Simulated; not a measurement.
# Sb2Te4Ni4Ir3Ga3, PBE: a self-consistent calculation at fixed positions

Program: an electronic-structure code (development build), plane waves with its own PAW datasets. The cell is a stack of two films. It was generated, and needn't be a real material.

## Input

Lengths are in Å, energies in eV and positions fractional. Keys for the starting density, mixing and convergence are left out.

```yaml
crystal:
  lattice:
    - [3.575431, 0.035985, -0.036312]
    - [-1.04346, -3.209659, -0.035229]
    - [-0.28189, 0.382059, 26.412425]
  atoms:
    - { symbol: Sb, position: [0.666232, 0.505564, 0.522483] }
    - { symbol: Sb, position: [0.315152, 0.826496, 0.174375] }
    - { symbol: Te, position: [0.662585, 0.490147, 0.061841] }
    - { symbol: Te, position: [0.323418, 0.808576, 0.409495] }
    - { symbol: Te, position: [0.664185, 0.49482, 0.286716] }
    - { symbol: Te, position: [0.332201, 0.818238, 0.636527] }
    - { symbol: Ni, position: [0.985517, 0.154209, 0.463846] }
    - { symbol: Ni, position: [0.994008, 0.168309, 0.114459] }
    - { symbol: Ni, position: [0.983467, 0.148377, 0.58115] }
    - { symbol: Ni, position: [0.981375, 0.157657, 0.233728] }
    - { symbol: Ir, position: [0.03696, 0.819997, 0.728901] }
    - { symbol: Ir, position: [0.027239, 0.8155, 0.818858] }
    - { symbol: Ir, position: [0.036463, 0.828003, 0.90953] }
    - { symbol: Ga, position: [0.53841, 0.305333, 0.773868] }
    - { symbol: Ga, position: [0.531832, 0.321487, 0.865634] }
    - { symbol: Ga, position: [0.529258, 0.306741, 0.956416] }
kpoints:
  mp_grid: { grid: [5, 6, 1], shift: [0.0, 0.5, 0.0] }
magnetization:
  spin_polarized: false
scf:
  occupations: { method: fermi_dirac }
  lower_state_search: "off"
hamiltonian:
  pseudopotentials: { kind: paw }
  xc: pbe
basis:
  ecutwfc: 420
```

## Result

- Free energy: -111397.8720 eV per cell, -6962.3670 eV per atom (its zero depends on the PAW datasets)
- Energy extrapolated to zero smearing: -111397.6633 eV per cell
- Valence electrons: 256
- k-points at the start of the run: 15
- Spin: not polarised

Electrons near each atom are the smooth valence density's integral over a sphere (radii in Å: Sb 1.40, Te 1.40, Ni 1.38, Ir 1.40, Ga 1.40). The spheres may overlap, only waves up to 11 Å⁻¹ are summed, and the values aren't ionic charges.

| Atom | Electrons |
|---|---|
| Sb 1 | 13.25 |
| Sb 2 | 13.23 |
| Te 3 | 14.18 |
| Te 4 | 14.11 |
| Te 5 | 14.14 |
| Te 6 | 14.17 |
| Ni 7 | 17.88 |
| Ni 8 | 17.96 |
| Ni 9 | 17.87 |
| Ni 10 | 17.95 |
| Ir 11 | 16.12 |
| Ir 12 | 16.62 |
| Ir 13 | 16.39 |
| Ga 14 | 12.93 |
| Ga 15 | 13.04 |
| Ga 16 | 12.35 |

Long-wave Fourier components of the smooth valence density, as its integral over the cell times exp(-iG·r), in electrons:

| h k l | d, Å | Re | Im |
|---|---|---|---|
| 0 0 1 | 26.400 | 3.62 | 13.0 |
| 0 0 2 | 13.200 | -5.36 | -3.34 |
| 0 0 3 | 8.800 | -44.0 | 9.07 |
| 0 0 4 | 6.600 | -0.48 | 0.78 |
| 0 0 5 | 5.280 | -5.57 | -12.4 |
| 0 0 6 | 4.400 | -44.4 | 21.6 |
| 0 0 7 | 3.771 | 0.12 | -0.46 |
| 1 0 0 | 3.388 | 32.4 | 2.92 |
| 1 0 -1 | 3.373 | -19.8 | 9.87 |
| 1 0 1 | 3.348 | -4.56 | 2.10 |
| 1 0 -2 | 3.305 | -3.19 | 28.9 |
| 0 0 8 | 3.300 | 0.27 | 8.28 |
| 1 0 2 | 3.259 | -7.10 | -7.20 |
| 0 1 0 | 3.198 | 17.0 | -18.4 |

This state isn't known to be the ground state.
